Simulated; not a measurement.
# InKTl2F6, PBEsol: a self-consistent calculation at fixed positions

Program: an electronic-structure code (development build), plane waves with its own PAW datasets. The cell is a known structure type with other elements put in, then strained and with its atoms displaced. It was generated, and needn't be a real material.

## Input

Lengths are in Å, energies in eV and positions fractional. Keys for the starting density, mixing and convergence are left out.

```yaml
crystal:
  lattice:
    - [0.00234, 6.418209, -0.006077]
    - [6.346815, 0.00234, 0.001858]
    - [3.173261, 3.214581, -4.421848]
  atoms:
    - { symbol: In, position: [0.009705, 0.019102, 0.994025] }
    - { symbol: K, position: [0.494185, 0.463036, 0.008131] }
    - { symbol: Tl, position: [0.767243, 0.262819, 0.51025] }
    - { symbol: Tl, position: [0.237936, 0.756258, 0.512443] }
    - { symbol: F, position: [0.23985, 0.803175, 0.998733] }
    - { symbol: F, position: [0.805647, 0.751483, 0.960394] }
    - { symbol: F, position: [0.759159, 0.221164, 0.981657] }
    - { symbol: F, position: [0.160747, 0.194445, 0.037214] }
    - { symbol: F, position: [0.200078, 0.15578, 0.624773] }
    - { symbol: F, position: [0.785083, 0.748222, 0.45408] }
kpoints:
  mp_grid: { grid: [4, 4, 4], shift: [0.5, 0.5, 0.0] }
magnetization:
  spin_polarized: false
scf:
  occupations: { method: fermi_dirac }
  lower_state_search: "off"
hamiltonian:
  pseudopotentials: { kind: paw }
  xc: pbesol
basis:
  ecutwfc: 420
```

## Result

- Free energy: -34436.6998 eV per cell, -3443.6700 eV per atom (its zero depends on the PAW datasets)
- Energy extrapolated to zero smearing: -34436.6998 eV per cell
- Valence electrons: 90
- k-points at the start of the run: 32
- Spin: not polarised

Electrons near each atom are the smooth valence density's integral over a sphere (radii in Å: In 1.40, K 1.40, Tl 1.40, F 0.96). The spheres may overlap, only waves up to 11 Å⁻¹ are summed, and the values aren't ionic charges.

| Atom | Electrons |
|---|---|
| In 1 | 13.62 |
| K 2 | 7.95 |
| Tl 3 | 11.07 |
| Tl 4 | 11.07 |
| F 5 | 6.71 |
| F 6 | 6.65 |
| F 7 | 6.71 |
| F 8 | 6.91 |
| F 9 | 6.93 |
| F 10 | 6.69 |

Long-wave Fourier components of the smooth valence density, as its integral over the cell times exp(-iG·r), in electrons:

| h k l | d, Å | Re | Im |
|---|---|---|---|
| 1 0 1 | 5.198 | 7.74 | -0.36 |
| 1 0 0 | 5.189 | 15.0 | -0.05 |
| 0 1 0 | 5.157 | 12.1 | -1.41 |
| 0 1 1 | 5.154 | 9.92 | -2.11 |
| 1 1 1 | 4.515 | 11.4 | 0.66 |
| 1 -1 0 | 4.511 | 9.95 | -6.53 |
| 0 0 1 | 4.420 | 12.1 | 4.88 |
| 2 0 1 | 3.209 | 18.9 | -6.53 |
| 0 2 1 | 3.173 | 17.4 | -1.17 |
| 1 -1 1 | 3.160 | 19.5 | 1.49 |
| 1 1 2 | 3.160 | 17.5 | -4.29 |
| 1 1 0 | 3.157 | 20.5 | -7.68 |
| 1 -1 -1 | 3.154 | 16.9 | 0.22 |
| 2 1 2 | 2.726 | -0.87 | -5.30 |

This state isn't known to be the ground state.
